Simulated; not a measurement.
# PrPb3, r2SCAN: a self-consistent calculation at fixed positions

Program: an electronic-structure code (development build), plane waves with its own PAW datasets. The cell is a known structure type with other elements put in, then strained and with its atoms displaced. It was generated, and needn't be a real material.

## Input

Lengths are in Å, energies in eV and positions fractional. Keys for the starting density, mixing and convergence are left out.

```yaml
crystal:
  lattice:
    - [4.834239, -0.038131, 0.049794]
    - [-0.038131, 4.898204, -0.002171]
    - [0.049794, -0.002171, 4.916393]
  atoms:
    - { symbol: Pr, position: [0.024618, 0.985858, 0.025406] }
    - { symbol: Pb, position: [0.982629, 0.545897, 0.47754] }
    - { symbol: Pb, position: [0.500056, 0.977851, 0.537286] }
    - { symbol: Pb, position: [0.540586, 0.502504, 0.973534] }
kpoints:
  mp_grid: { grid: [4, 4, 4], shift: [0.0, 0.5, 0.5] }
magnetization:
  spin_polarized: false
scf:
  occupations: { method: gaussian, width: 0.0536 }
  lower_state_search: standard
hamiltonian:
  pseudopotentials: { kind: paw }
  xc: r2scan
basis:
  ecutwfc: 500
```

## Result

- Free energy: -42711.4787 eV per cell, -10677.8697 eV per atom (its zero depends on the PAW datasets)
- Energy extrapolated to zero smearing: -42711.4692 eV per cell
- Valence electrons: 55
- k-points at the start of the run: 32
- Spin: not polarised

Electrons near each atom are the smooth valence density's integral over a sphere (radii in Å: Pr 1.40, Pb 1.40). The spheres may overlap, only waves up to 11 Å⁻¹ are summed, and the values aren't ionic charges.

| Atom | Electrons |
|---|---|
| Pr 1 | 10.41 |
| Pb 2 | 12.11 |
| Pb 3 | 12.10 |
| Pb 4 | 12.09 |

Long-wave Fourier components of the smooth valence density, as the integral over the cell of the density times exp(-iG·r), in electrons:

| h k l | d, Å | Re | Im |
|---|---|---|---|
| 0 0 1 | 4.916 | -1.55 | 1.31 |
| 0 1 0 | 4.898 | -1.39 | 5.55 |
| 1 0 0 | 4.833 | -1.53 | 2.48 |
| 1 0 1 | 3.482 | -2.23 | -5.45 |
| 0 1 -1 | 3.471 | -2.26 | -3.47 |
| 0 1 1 | 3.468 | -1.94 | -2.17 |
| 1 -1 0 | 3.467 | -1.68 | -5.82 |
| 1 1 0 | 3.413 | -2.11 | -2.31 |
| 1 0 -1 | 3.412 | -1.51 | 5.75 |
| 1 -1 1 | 2.854 | 24.5 | -1.54 |
| 1 1 1 | 2.822 | 25.9 | -2.79 |
| 1 -1 -1 | 2.813 | 25.2 | -0.76 |
| 1 1 -1 | 2.786 | 24.1 | -2.09 |
| 0 0 2 | 2.458 | 20.2 | -0.32 |

This state isn't known to be the ground state. Spin polarisation was switched off, and a magnetic state may lie much lower.
